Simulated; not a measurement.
# Ga2F6CoO3Ca2, LDA: a self-consistent calculation at fixed positions

Program: an electronic-structure code (development build), plane waves with its own PAW datasets. The cell is a stack of two films. It was generated, and needn't be a real material.

## Input

Lengths are in Å, energies in eV and positions fractional. Keys for the starting density, mixing and convergence are left out.

```yaml
crystal:
  lattice:
    - [11.118193, -0.03702, 0.000686]
    - [0.743926, -4.109506, -0.011283]
    - [0.000342, 0.015283, 5.540082]
  atoms:
    - { symbol: Ga, position: [0.539938, 0.760702, 0.28776] }
    - { symbol: Ga, position: [0.215479, 0.894608, 0.123685] }
    - { symbol: F, position: [0.922646, 0.77514, 0.161462] }
    - { symbol: F, position: [0.836303, 0.300381, 0.249101] }
    - { symbol: F, position: [0.051285, 0.130719, 0.019131] }
    - { symbol: F, position: [0.519137, 0.093108, 0.057271] }
    - { symbol: F, position: [0.235609, 0.231037, 0.336775] }
    - { symbol: F, position: [0.387519, 0.724095, 0.203874] }
    - { symbol: Co, position: [0.241764, 0.889517, 0.528055] }
    - { symbol: O, position: [0.256296, 0.402618, 0.765858] }
    - { symbol: O, position: [0.069854, 0.019926, 0.618009] }
    - { symbol: Ca, position: [0.032499, 0.549452, 0.823479] }
    - { symbol: Ca, position: [0.482842, 0.402395, 0.748537] }
    - { symbol: O, position: [0.406853, 0.926224, 0.557229] }
kpoints:
  mp_grid: { grid: [2, 5, 3], shift: [0.0, 0.0, 0.5] }
magnetization:
  spin_polarized: true
scf:
  occupations: { method: fermi_dirac }
hamiltonian:
  pseudopotentials: { kind: paw }
  xc: lda
basis:
  ecutwfc: 420
```

## Result

- Free energy: -22445.4054 eV per cell, -1603.2432 eV per atom (its zero depends on the PAW datasets)
- Energy extrapolated to zero smearing: -22445.3111 eV per cell
- Valence electrons: 123
- k-points at the start of the run: 16
- Spin: collinear
- Total spin moment of the cell: about 3.0 μB

Electrons near each atom are the smooth valence density's integral over a sphere (radii in Å: Ga 1.40, F 0.96, Co 1.39, O 0.95, Ca 1.40). The spheres may overlap, only waves up to 11 Å⁻¹ are summed, and the values aren't ionic charges. The spin moments are the program's own, from other spheres that don't overlap.

| Atom | Electrons | Spin moment, μB |
|---|---|---|
| Ga 1 | 12.59 | 0.01 |
| Ga 2 | 12.32 | -0.02 |
| F 3 | 6.49 | 0.41 |
| F 4 | 6.39 | 0.59 |
| F 5 | 6.67 | 0.03 |
| F 6 | 6.71 | 0.01 |
| F 7 | 6.74 | 0.00 |
| F 8 | 6.77 | 0.00 |
| Co 9 | 17.25 | 1.19 |
| O 10 | 5.37 | -0.06 |
| O 11 | 5.42 | 0.52 |
| Ca 12 | 8.61 | 0.00 |
| Ca 13 | 8.44 | 0.00 |
| O 14 | 5.58 | 0.09 |

Long-wave Fourier components of the smooth valence density, as its integral over the cell times exp(-iG·r), in electrons:

| h k l | d, Å | Re | Im |
|---|---|---|---|
| 1 0 0 | 10.934 | -3.59 | -43.6 |
| 0 0 1 | 5.540 | -0.36 | -17.2 |
| 2 0 0 | 5.467 | 6.55 | -0.66 |
| 1 0 1 | 4.944 | 15.9 | 19.0 |
| 1 0 -1 | 4.940 | 1.84 | 5.22 |
| 0 1 0 | 4.107 | 20.9 | 14.8 |
| 1 1 0 | 4.097 | 11.0 | -27.2 |
| 2 0 1 | 3.893 | 25.8 | 3.68 |
| 2 0 -1 | 3.889 | 10.8 | -9.86 |
| 3 0 0 | 3.645 | -19.2 | 21.2 |
| 1 -1 0 | 3.634 | -7.95 | -10.2 |
| 2 1 0 | 3.614 | -12.4 | -6.78 |
| 0 1 -1 | 3.308 | -21.1 | 7.01 |
| 1 1 -1 | 3.302 | 17.4 | 17.5 |

This state isn't known to be the ground state.
